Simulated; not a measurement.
# Se4In4Cl4, r2SCAN: a self-consistent calculation at fixed positions

Program: an electronic-structure code (development build), plane waves with its own PAW datasets. The cell is a known structure type with other elements put in, then strained and with its atoms displaced. It was generated, and needn't be a real material.

## Input

Lengths are in Å, energies in eV and positions fractional. Keys for the starting density, mixing and convergence are left out.

```yaml
crystal:
  lattice:
    - [6.969706, -0.003595, 0.031052]
    - [-0.003706, 7.182843, -0.056899]
    - [3.334428, -0.05722, 7.20412]
  atoms:
    - { symbol: Se, position: [0.74854, 0.126364, 0.407885] }
    - { symbol: Se, position: [0.709214, 0.652382, 0.069071] }
    - { symbol: Se, position: [0.240329, 0.819099, 0.519874] }
    - { symbol: Se, position: [0.228517, 0.376854, 0.003484] }
    - { symbol: In, position: [0.82713, 0.357686, 0.083677] }
    - { symbol: In, position: [0.60426, 0.771237, 0.36384] }
    - { symbol: In, position: [0.13413, 0.674146, 0.86808] }
    - { symbol: In, position: [0.307187, 0.196886, 0.598376] }
    - { symbol: Cl, position: [0.74788, 0.104242, 0.961235] }
    - { symbol: Cl, position: [0.729974, 0.591379, 0.580984] }
    - { symbol: Cl, position: [0.206015, 0.89654, 0.108446] }
    - { symbol: Cl, position: [0.242872, 0.402231, 0.393578] }
kpoints:
  mp_grid: { grid: [3, 3, 3], shift: [0.0, 0.5, 0.0] }
magnetization:
  spin_polarized: false
scf:
  occupations: { method: gaussian, width: 0.1345 }
  lower_state_search: "off"
hamiltonian:
  pseudopotentials: { kind: paw }
  xc: r2scan
basis:
  ecutwfc: 500
```

## Result

- Free energy: -48701.3150 eV per cell, -4058.4429 eV per atom (its zero depends on the PAW datasets)
- Energy extrapolated to zero smearing: -48701.3150 eV per cell
- Valence electrons: 144
- k-points at the start of the run: 14
- Spin: not polarised

Electrons near each atom are the smooth valence density's integral over a sphere (radii in Å: Se 1.40, In 1.40, Cl 1.28). The spheres may overlap, only waves up to 11 Å⁻¹ are summed, and the values aren't ionic charges.

| Atom | Electrons |
|---|---|
| Se 1 | 14.85 |
| Se 2 | 15.37 |
| Se 3 | 15.06 |
| Se 4 | 14.88 |
| In 5 | 11.71 |
| In 6 | 11.65 |
| In 7 | 11.29 |
| In 8 | 11.22 |
| Cl 9 | 6.29 |
| Cl 10 | 6.16 |
| Cl 11 | 6.14 |
| Cl 12 | 6.21 |

Long-wave Fourier components of the smooth valence density, as its integral over the cell times exp(-iG·r), in electrons:

| h k l | d, Å | Re | Im |
|---|---|---|---|
| 0 0 1 | 7.189 | 2.45 | -15.4 |
| 0 1 0 | 7.182 | -9.95 | 6.18 |
| 1 0 0 | 6.312 | -0.09 | -2.03 |
| 1 0 1 | 6.231 | 43.3 | 15.2 |
| 0 1 -1 | 5.121 | -27.6 | -2.33 |
| 0 1 1 | 5.042 | -28.2 | -5.44 |
| 1 1 0 | 4.755 | -4.80 | -3.50 |
| 1 -1 0 | 4.728 | -6.78 | 6.52 |
| 1 -1 1 | 4.725 | 20.7 | -1.23 |
| 1 1 1 | 4.688 | -22.5 | 0.49 |
| 1 0 -1 | 3.979 | -7.63 | 0.74 |
| 1 0 2 | 3.919 | -1.71 | -6.50 |
| 0 0 2 | 3.594 | 49.9 | -2.01 |
| 0 2 0 | 3.591 | -28.1 | -3.89 |

This state isn't known to be the ground state.
